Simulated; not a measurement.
# Ge6N10, PBE: a self-consistent calculation at fixed positions

Program: an electronic-structure code (development build), plane waves with its own PAW datasets. The cell is a known structure type with other elements put in, at an estimated volume. It was generated, and needn't be a real material.

## Input

Lengths are in Å, energies in eV and positions fractional. Keys for the starting density, mixing and convergence are left out.

```yaml
crystal:
  lattice:
    - [4.071312, 2.925014, 0.0]
    - [4.071312, -2.925014, 0.0]
    - [-0.072545, -2.925014, -8.268542]
  atoms:
    - { symbol: Ge, position: [0.5182, 0.4818, 0.0] }
    - { symbol: Ge, position: [0.9818, 0.5182, 0.5] }
    - { symbol: Ge, position: [0.027, 0.936, 0.691] }
    - { symbol: Ge, position: [0.127, 0.336, 0.191] }
    - { symbol: Ge, position: [0.4614, 0.0726, 0.804] }
    - { symbol: Ge, position: [0.3766, 0.6574, 0.304] }
    - { symbol: "N", position: [0.737, 0.012, 0.731] }
    - { symbol: "N", position: [0.243, 0.006, 0.231] }
    - { symbol: "N", position: [0.02, 0.788, 0.55] }
    - { symbol: "N", position: [0.838, 0.47, 0.05] }
    - { symbol: "N", position: [0.423, 0.251, 0.934] }
    - { symbol: "N", position: [0.685, 0.489, 0.434] }
    - { symbol: "N", position: [0.346, 0.791, 0.853] }
    - { symbol: "N", position: [0.144, 0.493, 0.353] }
    - { symbol: "N", position: [0.143, 0.221, 0.652] }
    - { symbol: "N", position: [0.373, 0.491, 0.152] }
kpoints:
  mp_grid: { grid: [4, 4, 2], shift: [0.5, 0.5, 0.5] }
magnetization:
  spin_polarized: false
scf:
  occupations: { method: fermi_dirac, width: 0.0453 }
  lower_state_search: "off"
hamiltonian:
  pseudopotentials: { kind: paw }
  xc: pbe
basis:
  ecutwfc: 420
```

## Result

- Free energy: -29574.9365 eV per cell, -1848.4335 eV per atom (its zero depends on the PAW datasets)
- Energy extrapolated to zero smearing: -29574.8896 eV per cell
- Valence electrons: 134
- k-points at the start of the run: 16
- Spin: not polarised

Electrons near each atom are the smooth valence density's integral over a sphere (radii in Å: Ge 1.40, N 1.02). The spheres may overlap, only waves up to 11 Å⁻¹ are summed, and the values aren't ionic charges.

| Atom | Electrons |
|---|---|
| Ge 1 | 17.03 |
| Ge 2 | 17.03 |
| Ge 3 | 16.75 |
| Ge 4 | 16.75 |
| Ge 5 | 16.45 |
| Ge 6 | 16.45 |
| N 7 | 5.52 |
| N 8 | 5.52 |
| N 9 | 5.53 |
| N 10 | 5.53 |
| N 11 | 5.49 |
| N 12 | 5.49 |
| N 13 | 5.52 |
| N 14 | 5.52 |
| N 15 | 5.59 |
| N 16 | 5.59 |

Long-wave Fourier components of the smooth valence density, as its integral over the cell times exp(-iG·r), in electrons:

| h k l | d, Å | Re | Im |
|---|---|---|---|
| 0 1 0 | 4.572 | -19.8 | -3.12 |
| 1 0 -1 | 4.572 | -19.8 | -3.12 |
| 0 1 1 | 4.560 | -0.78 | 26.7 |
| 1 0 0 | 4.560 | 0.78 | -26.7 |
| 0 0 2 | 4.134 | -12.1 | -1.61 |
| 1 1 -1 | 3.665 | 18.9 | -0.94 |
| 1 1 1 | 3.640 | -5.13 | -3.16 |
| 0 1 -1 | 3.608 | -1.58 | -53.8 |
| 1 0 -2 | 3.608 | 1.58 | 53.8 |
| 0 1 2 | 3.590 | -45.9 | -2.60 |
| 1 0 1 | 3.590 | -45.9 | -2.60 |
| 1 -1 -1 | 2.925 | -11.5 | 0.00 |
| 1 -1 0 | 2.758 | 2.11 | -1.44 |
| 1 -1 -2 | 2.758 | -2.11 | -1.44 |

This state isn't known to be the ground state.
